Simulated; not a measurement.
# F6CoSn, PBE +U: a self-consistent calculation at fixed positions

Program: an electronic-structure code (development build), plane waves with its own PAW datasets. The cell is strained, with displaced atoms. It was generated, and needn't be a real material.

## Input

Lengths are in Å, energies in eV and positions fractional. Keys for the starting density, mixing and convergence are left out.

```yaml
crystal:
  lattice:
    - [5.200355, 0.010108, 0.012558]
    - [-2.591424, 4.478049, -0.015868]
    - [0.005357, -2.998601, 4.602626]
  atoms:
    - { symbol: F, position: [0.471536, 0.257191, 0.253906] }
    - { symbol: F, position: [0.03434, 0.457232, 0.240989] }
    - { symbol: F, position: [0.795096, 0.849013, 0.228957] }
    - { symbol: F, position: [0.527423, 0.744815, 0.735432] }
    - { symbol: F, position: [0.976679, 0.562055, 0.751133] }
    - { symbol: F, position: [0.219909, 0.177022, 0.738882] }
    - { symbol: Co, position: [0.507334, 0.974332, 0.494028] }
    - { symbol: Sn, position: [0.019582, 0.020158, 0.97931] }
kpoints:
  mp_grid: { grid: [4, 5, 4], shift: [0.0, 0.0, 0.5] }
magnetization:
  spin_polarized: true
scf:
  occupations: { method: fermi_dirac }
hamiltonian:
  pseudopotentials: { kind: paw }
  xc: pbe
  hubbard:
    projectors: all-electron-ortho-atomic
    sites:
      - { species: Co, l: d, u_eff: 3.41 }
      - { species: F, l: p, u_eff: 0.0 }
    v: [{ species: [Co, F], l: [d, p], v: 1.46, r_cut: 2.629 }]
basis:
  ecutwfc: 420
```

## Result

- Free energy: -15999.2015 eV per cell, -1999.9002 eV per atom (its zero depends on the PAW datasets)
- Energy extrapolated to zero smearing: -15999.2015 eV per cell
- Valence electrons: 73
- k-points at the start of the run: 40
- Spin: collinear
- Total spin moment of the cell: about 3.0 μB

Electrons near each atom are the smooth valence density's integral over a sphere (radii in Å: F 0.96, Co 1.39, Sn 1.40). The spheres may overlap, only waves up to 11 Å⁻¹ are summed, and the values aren't ionic charges. The spin moments are the program's own, from other spheres that don't overlap.

| Atom | Electrons | Spin moment, μB |
|---|---|---|
| F 1 | 6.64 | 0.03 |
| F 2 | 6.69 | 0.03 |
| F 3 | 6.69 | 0.03 |
| F 4 | 6.64 | 0.05 |
| F 5 | 6.70 | 0.02 |
| F 6 | 6.72 | 0.02 |
| Co 7 | 15.55 | 2.65 |
| Sn 8 | 12.61 | 0.00 |

Long-wave Fourier components of the smooth valence density, as the integral over the cell of the density times exp(-iG·r), in electrons:

| h k l | d, Å | Re | Im |
|---|---|---|---|
| 0 0 1 | 4.596 | -3.98 | 0.78 |
| 1 0 0 | 4.286 | -1.24 | -1.17 |
| 0 1 -1 | 4.269 | 1.62 | -3.14 |
| 1 -1 0 | 4.262 | -0.06 | 3.06 |
| 1 -1 1 | 3.774 | 20.1 | -0.79 |
| 1 0 -1 | 3.768 | 16.3 | -1.98 |
| 0 1 0 | 3.751 | 16.8 | 1.20 |
| 1 0 1 | 2.741 | 26.6 | 0.48 |
| 0 1 -2 | 2.738 | 22.1 | -1.17 |
| 1 -1 -1 | 2.726 | 20.6 | -3.87 |
| 2 -1 0 | 2.600 | 5.96 | -3.70 |
| 1 1 -1 | 2.596 | 2.24 | 0.16 |
| 1 -2 1 | 2.587 | 6.14 | -3.98 |
| 1 -1 2 | 2.357 | -5.54 | 1.70 |

This state isn't known to be the ground state.
